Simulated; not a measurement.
# Rh2Nd2, PBE +U: a self-consistent calculation at fixed positions

Program: an electronic-structure code (development build), plane waves with its own PAW datasets. The cell is a known structure type with other elements put in, at an estimated volume. It was generated, and needn't be a real material.

## Input

Lengths are in Å, energies in eV and positions fractional. Keys for the starting density, mixing and convergence are left out.

```yaml
crystal:
  lattice:
    - [6.617722, 0.0, 0.0]
    - [0.0, 3.308861, 0.0]
    - [0.0, 0.0, 3.308861]
  atoms:
    - { symbol: Rh, position: [0.0, 0.0, 0.0], spin: 1.0 }
    - { symbol: Rh, position: [0.5, 0.0, 0.0], spin: 1.0 }
    - { symbol: Nd, position: [0.25, 0.5, 0.5], spin: -3.0 }
    - { symbol: Nd, position: [0.75, 0.5, 0.5], spin: -3.0 }
kpoints:
  mp_grid: { grid: [3, 5, 5], shift: [0.5, 0.0, 0.0] }
magnetization:
  spin_polarized: true
scf:
  occupations: { method: fermi_dirac, width: 0.05 }
hamiltonian:
  pseudopotentials: { kind: paw }
  xc: pbe
  hubbard:
    sites: [{ species: Nd, l: f, u_eff: 3.08 }]
    projectors: all-electron-ortho-atomic
basis:
  ecutwfc: 420
```

## Result

- Free energy: -27468.1613 eV per cell, -6867.0403 eV per atom (its zero depends on the PAW datasets)
- Energy extrapolated to zero smearing: -27468.1546 eV per cell
- Valence electrons: 62
- k-points at the start of the run: 38 (the crystal's symmetry wasn't imposed)
- Spin: collinear
- Total spin moment of the cell: about -6.0 μB

Electrons near each atom are the smooth valence density's integral over a sphere (radii in Å: Rh 1.40, Nd 1.40). The spheres may overlap, only waves up to 11 Å⁻¹ are summed, and the values aren't ionic charges. The spin moments are the program's own, from other spheres that don't overlap.

| Atom | Electrons | Spin moment, μB |
|---|---|---|
| Rh 1 | 16.50 | 0.12 |
| Rh 2 | 16.50 | 0.12 |
| Nd 3 | 11.86 | -3.00 |
| Nd 4 | 11.86 | -3.00 |

Long-wave Fourier components of the smooth valence density, as the integral over the cell of the density times exp(-iG·r), in electrons:

| h k l | d, Å | Re | Im |
|---|---|---|---|
| 0 0 1 | 3.309 | 8.54 | 0.00 |
| 0 1 0 | 3.309 | 8.54 | 0.00 |
| 2 0 0 | 3.309 | 8.54 | 0.00 |
| 0 1 1 | 2.340 | 25.4 | 0.00 |
| 0 1 -1 | 2.340 | 25.4 | 0.00 |
| 2 0 1 | 2.340 | 25.4 | 0.00 |
| 2 0 -1 | 2.340 | 25.4 | 0.00 |
| 2 1 0 | 2.340 | 25.4 | 0.00 |
| 2 -1 0 | 2.340 | 25.4 | 0.00 |
| 2 1 1 | 1.910 | 6.71 | 0.00 |
| 2 1 -1 | 1.910 | 6.70 | 0.00 |
| 2 -1 1 | 1.910 | 6.70 | 0.00 |
| 2 -1 -1 | 1.910 | 6.71 | 0.00 |
| 0 0 2 | 1.654 | 12.6 | 0.00 |

This state isn't known to be the ground state. An open f shell has many self-consistent states, and a run often ends in a higher one.
